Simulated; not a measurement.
# Zr4S4, a composed functional: a self-consistent calculation at fixed positions

Program: an electronic-structure code (development build), plane waves with its own PAW datasets. The cell is strained, with displaced atoms. It was generated, and needn't be a real material.

## Input

Lengths are in Å, energies in eV and positions fractional. Keys for the starting density, mixing and convergence are left out.

```yaml
crystal:
  lattice:
    - [7.301259, 0.109137, 0.148655]
    - [0.054568, 3.506902, 0.163083]
    - [0.132115, 0.289875, 6.418122]
  atoms:
    - { symbol: Zr, position: [0.989636, 0.494177, 0.18708] }
    - { symbol: Zr, position: [0.482288, 0.517375, 0.206973] }
    - { symbol: Zr, position: [0.256513, 0.011527, 0.820348] }
    - { symbol: Zr, position: [0.743345, 0.012175, 0.802957] }
    - { symbol: S, position: [0.984036, 0.490148, 0.672118] }
    - { symbol: S, position: [0.498625, 0.505858, 0.691296] }
    - { symbol: S, position: [0.234577, 0.000615, 0.310875] }
    - { symbol: S, position: [0.729511, 0.973938, 0.331372] }
kpoints:
  mp_grid: { grid: [2, 3, 2], shift: [0, 0, 0] }
magnetization:
  spin_polarized: false
scf:
  occupations: { method: fermi_dirac }
hamiltonian:
  pseudopotentials: { kind: paw }
  xc: { preset: r2scan0, exx: 0.164 }
basis:
  ecutwfc: 500
```

## Result

The hybrid ran on the mesh above. Its free energy and density were then corrected to a 3×5×3 mesh, by adding the change that an r2SCAN run showed between the two meshes.

- Free energy: -20412.6614 eV per cell, -2551.5827 eV per atom (its zero depends on the PAW datasets)
- Valence electrons: 72
- k-points at the start of the run: 8
- Spin: not polarised

Electrons near each atom are the smooth valence density's integral over a sphere (radii in Å: Zr 1.40, S 1.32). The spheres may overlap, only waves up to 11 Å⁻¹ are summed, and the values aren't ionic charges.

| Atom | Electrons |
|---|---|
| Zr 1 | 9.84 |
| Zr 2 | 9.89 |
| Zr 3 | 9.85 |
| Zr 4 | 9.91 |
| S 5 | 5.45 |
| S 6 | 5.53 |
| S 7 | 5.52 |
| S 8 | 5.45 |

Long-wave Fourier components of the smooth valence density, as its integral over the cell times exp(-iG·r), in electrons:

| h k l | d, Å | Re | Im |
|---|---|---|---|
| 1 0 0 | 7.295 | -1.00 | 0.00 |
| 0 0 1 | 6.394 | 5.67 | -0.29 |
| 1 0 1 | 4.904 | -1.01 | -2.13 |
| 1 0 -1 | 4.718 | 1.76 | -1.16 |
| 2 0 0 | 3.647 | -0.06 | 1.71 |
| 0 1 0 | 3.495 | -0.03 | -0.05 |
| 2 0 1 | 3.222 | -0.32 | -11.7 |
| 0 0 2 | 3.197 | -25.9 | 1.17 |
| 0 1 1 | 3.191 | 2.39 | 12.3 |
| 1 1 0 | 3.187 | -0.99 | -1.24 |
| 1 -1 0 | 3.118 | -0.29 | 1.21 |
| 2 0 -1 | 3.116 | -0.97 | 13.5 |
| 1 1 1 | 2.973 | -0.93 | -0.92 |
| 1 0 2 | 2.971 | 2.38 | -2.23 |

This state isn't known to be the ground state.
